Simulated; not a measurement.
# Cr4Si2O8, PBE: a self-consistent calculation at fixed positions

Program: an electronic-structure code (development build), plane waves with its own PAW datasets. The cell is strained, with displaced atoms. It was generated, and needn't be a real material.

## Input

Lengths are in Å, energies in eV and positions fractional. Keys for the starting density, mixing and convergence are left out.

```yaml
crystal:
  lattice:
    - [-2.75966, 0.021213, 4.672823]
    - [2.74889, -0.015538, 4.666421]
    - [2.718281, 5.357237, 0.000103]
  atoms:
    - { symbol: Cr, position: [0.49958, 0.459409, 0.263203], spin: 3.0 }
    - { symbol: Cr, position: [0.746545, 0.789696, 0.242752], spin: 3.0 }
    - { symbol: Cr, position: [0.531622, 0.527497, 0.757487], spin: 3.0 }
    - { symbol: Cr, position: [0.260123, 0.2212, 0.762753], spin: 3.0 }
    - { symbol: Si, position: [0.127598, 0.11252, 0.25671] }
    - { symbol: Si, position: [0.880756, 0.857478, 0.75815] }
    - { symbol: O, position: [0.305682, 0.135833, 0.088627] }
    - { symbol: O, position: [0.139482, 0.318059, 0.380302] }
    - { symbol: O, position: [0.247578, 0.789056, 0.399163] }
    - { symbol: O, position: [0.785359, 0.237797, 0.104553] }
    - { symbol: O, position: [0.697325, 0.83687, 0.917369] }
    - { symbol: O, position: [0.838487, 0.692788, 0.594432] }
    - { symbol: O, position: [0.726442, 0.246393, 0.596184] }
    - { symbol: O, position: [0.225775, 0.750084, 0.888905] }
kpoints:
  mp_grid: { grid: [4, 4, 4], shift: [0.5, 0.0, 0.0] }
magnetization:
  spin_polarized: true
scf:
  occupations: { method: fermi_dirac }
hamiltonian:
  pseudopotentials: { kind: paw }
  xc: pbe
basis:
  ecutwfc: 420
```

## Result

- Free energy: -19326.2101 eV per cell, -1380.4436 eV per atom (its zero depends on the PAW datasets)
- Energy extrapolated to zero smearing: -19326.2089 eV per cell
- Valence electrons: 112
- k-points at the start of the run: 32
- Spin: collinear
- Total spin moment of the cell: about 0.0 μB

Electrons near each atom are the smooth valence density's integral over a sphere (radii in Å: Cr 1.40, Si 1.40, O 0.95). The spheres may overlap, only waves up to 11 Å⁻¹ are summed, and the values aren't ionic charges. The spin moments are the program's own, from other spheres that don't overlap.

| Atom | Electrons | Spin moment, μB |
|---|---|---|
| Cr 1 | 13.76 | -2.54 |
| Cr 2 | 13.88 | 2.58 |
| Cr 3 | 13.79 | 2.70 |
| Cr 4 | 13.65 | -2.58 |
| Si 5 | 9.39 | 0.00 |
| Si 6 | 7.94 | 0.00 |
| O 7 | 5.99 | -0.02 |
| O 8 | 5.96 | -0.01 |
| O 9 | 6.00 | 0.01 |
| O 10 | 5.95 | 0.02 |
| O 11 | 5.99 | 0.02 |
| O 12 | 5.97 | 0.02 |
| O 13 | 5.87 | -0.02 |
| O 14 | 5.91 | 0.00 |

Long-wave Fourier components of the smooth valence density, as its integral over the cell times exp(-iG·r), in electrons:

| h k l | d, Å | Re | Im |
|---|---|---|---|
| 0 0 1 | 5.375 | 1.55 | -0.88 |
| 1 1 0 | 4.670 | -0.32 | -1.47 |
| 1 0 0 | 4.364 | -16.6 | 2.42 |
| 0 1 0 | 4.354 | -10.5 | -0.32 |
| 1 0 -1 | 4.325 | -12.8 | 0.83 |
| 0 1 1 | 4.320 | 11.7 | -2.12 |
| 1 1 1 | 3.527 | -0.67 | -0.47 |
| 1 1 -1 | 3.523 | -4.36 | -0.44 |
| 1 0 1 | 2.877 | 2.46 | -1.98 |
| 0 1 -1 | 2.874 | 3.32 | 1.76 |
| 1 0 -2 | 2.844 | -0.98 | 1.33 |
| 0 1 2 | 2.844 | 2.24 | -0.79 |
| 1 -1 -1 | 2.754 | -2.61 | 1.00 |
| 0 0 2 | 2.688 | -25.8 | 3.33 |

This state isn't known to be the ground state.
